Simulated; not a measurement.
# MgCl2O2H4, RPBE: a self-consistent calculation at fixed positions

Program: an electronic-structure code (development build), plane waves with its own PAW datasets. The cell is a slab in vacuum. It was generated, and needn't be a real material.

## Input

Lengths are in Å, energies in eV and positions fractional. Keys for the starting density, mixing and convergence are left out.

```yaml
crystal:
  lattice:
    - [5.581241, 0.0, 0.0]
    - [0.519521, 3.576848, 0.0]
    - [0.0, 0.0, 21.66263563]
  atoms:
    - { symbol: Mg, position: [0.870867, 0.135154, 0.54375787] }
    - { symbol: Cl, position: [0.102051, 0.558483, 0.60761931] }
    - { symbol: Cl, position: [0.666028, 0.656215, 0.48141203] }
    - { symbol: O, position: [0.615645, 0.133513, 0.60045848] }
    - { symbol: O, position: [0.156786, 0.07556, 0.48475921] }
    - { symbol: H, position: [0.734168, 0.873286, 0.39238069] }
    - { symbol: H, position: [0.464899, 0.266181, 0.60443263] }
    - { symbol: H, position: [0.169921, 0.170411, 0.4455569] }
    - { symbol: H, position: [0.324139, 0.900733, 0.48485534] }
kpoints:
  mp_grid: { grid: [3, 5, 1], shift: [0.5, 0.5, 0.0] }
magnetization:
  spin_polarized: false
scf:
  occupations: { method: gaussian, width: 0.0138 }
  lower_state_search: "off"
hamiltonian:
  pseudopotentials: { kind: paw }
  xc: rpbe
efield:
  axis: 3
  dipole_correction: true
basis:
  ecutwfc: 420
```

## Result

- Free energy: -5296.1539 eV per cell, -588.4615 eV per atom (its zero depends on the PAW datasets)
- Energy extrapolated to zero smearing: -5296.1539 eV per cell
- Valence electrons: 40
- k-points at the start of the run: 8
- Spin: not polarised

Electrons near each atom are the smooth valence density's integral over a sphere (radii in Å: Mg 1.40, Cl 1.28, O 0.95, H 0.66). The spheres may overlap, only waves up to 11 Å⁻¹ are summed, and the values aren't ionic charges.

| Atom | Electrons |
|---|---|
| Mg 1 | 9.42 |
| Cl 2 | 6.19 |
| Cl 3 | 6.18 |
| O 4 | 5.78 |
| O 5 | 6.02 |
| H 6 | 0.45 |
| H 7 | 1.22 |
| H 8 | 1.18 |
| H 9 | 0.87 |

Long-wave Fourier components of the smooth valence density, as its integral over the cell times exp(-iG·r), in electrons:

| h k l | d, Å | Re | Im |
|---|---|---|---|
| 0 0 1 | 21.663 | -35.9 | 8.82 |
| 0 0 2 | 10.831 | 25.6 | -13.8 |
| 0 0 3 | 7.221 | -13.4 | 13.1 |
| 1 0 0 | 5.523 | 5.76 | 6.20 |
| 0 0 4 | 5.416 | 3.81 | -7.68 |
| 1 0 1 | 5.352 | -6.72 | -4.24 |
| 1 0 -1 | 5.352 | -4.19 | -7.35 |
| 1 0 2 | 4.920 | 7.47 | 1.93 |
| 1 0 -2 | 4.920 | 1.91 | 7.31 |
| 1 0 3 | 4.387 | -8.31 | 0.50 |
| 1 0 -3 | 4.387 | 0.63 | -6.11 |
| 0 0 5 | 4.332 | 0.65 | 0.57 |
| 1 0 4 | 3.867 | 9.02 | -3.00 |
| 1 0 -4 | 3.867 | -2.77 | 4.32 |

This state isn't known to be the ground state.
